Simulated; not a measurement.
# MgCl4Tl2, r2SCAN: a self-consistent calculation at fixed positions

Program: an electronic-structure code (development build), plane waves with its own PAW datasets. The cell is a known structure type with other elements put in, then strained and with its atoms displaced. It was generated, and needn't be a real material.

## Input

Lengths are in Å, energies in eV and positions fractional. Keys for the starting density, mixing and convergence are left out.

```yaml
crystal:
  lattice:
    - [7.467467, -0.021962, -0.10967]
    - [-0.021962, 7.322673, -0.077478]
    - [-0.06556, -0.046316, 4.40141]
  atoms:
    - { symbol: Mg, position: [0.014035, 0.955624, 0.995413] }
    - { symbol: Cl, position: [0.272192, 0.223063, 0.002701] }
    - { symbol: Cl, position: [0.762914, 0.211917, 0.982193] }
    - { symbol: Cl, position: [0.757243, 0.814184, 0.014844] }
    - { symbol: Cl, position: [0.228445, 0.783593, 0.942887] }
    - { symbol: Tl, position: [0.006541, 0.489734, 0.499843] }
    - { symbol: Tl, position: [0.469215, 0.012565, 0.465345] }
kpoints:
  mp_grid: { grid: [3, 3, 4], shift: [0.5, 0.0, 0.5] }
magnetization:
  spin_polarized: false
scf:
  occupations: { method: fermi_dirac }
  lower_state_search: "off"
hamiltonian:
  pseudopotentials: { kind: paw }
  xc: r2scan
basis:
  ecutwfc: 500
```

## Result

- Free energy: -29186.6053 eV per cell, -4169.5150 eV per atom (its zero depends on the PAW datasets)
- Energy extrapolated to zero smearing: -29186.6053 eV per cell
- Valence electrons: 64
- k-points at the start of the run: 18
- Spin: not polarised

Electrons near each atom are the smooth valence density's integral over a sphere (radii in Å: Mg 1.40, Cl 1.28, Tl 1.40). The spheres may overlap, only waves up to 11 Å⁻¹ are summed, and the values aren't ionic charges.

| Atom | Electrons |
|---|---|
| Mg 1 | 9.39 |
| Cl 2 | 6.19 |
| Cl 3 | 6.19 |
| Cl 4 | 6.28 |
| Cl 5 | 6.33 |
| Tl 6 | 11.07 |
| Tl 7 | 11.12 |

Long-wave Fourier components of the smooth valence density, as its integral over the cell times exp(-iG·r), in electrons:

| h k l | d, Å | Re | Im |
|---|---|---|---|
| 1 0 0 | 7.465 | 9.89 | -3.25 |
| 0 1 0 | 7.321 | 15.0 | 0.42 |
| 1 -1 0 | 5.244 | -12.1 | -4.59 |
| 1 1 0 | 5.210 | -11.5 | 2.98 |
| 0 0 1 | 4.399 | 10.2 | 0.06 |
| 1 0 -1 | 3.840 | 6.95 | -0.68 |
| 0 1 -1 | 3.807 | 13.2 | 4.05 |
| 1 0 1 | 3.742 | 9.14 | 3.82 |
| 0 1 1 | 3.736 | 11.2 | 1.47 |
| 2 0 0 | 3.732 | 5.62 | 2.38 |
| 0 2 0 | 3.661 | 7.32 | 5.36 |
| 1 1 -1 | 3.422 | 23.0 | 0.25 |
| 1 -1 -1 | 3.380 | 22.2 | -0.97 |
| 1 -1 1 | 3.361 | 22.3 | -1.79 |

This state isn't known to be the ground state.
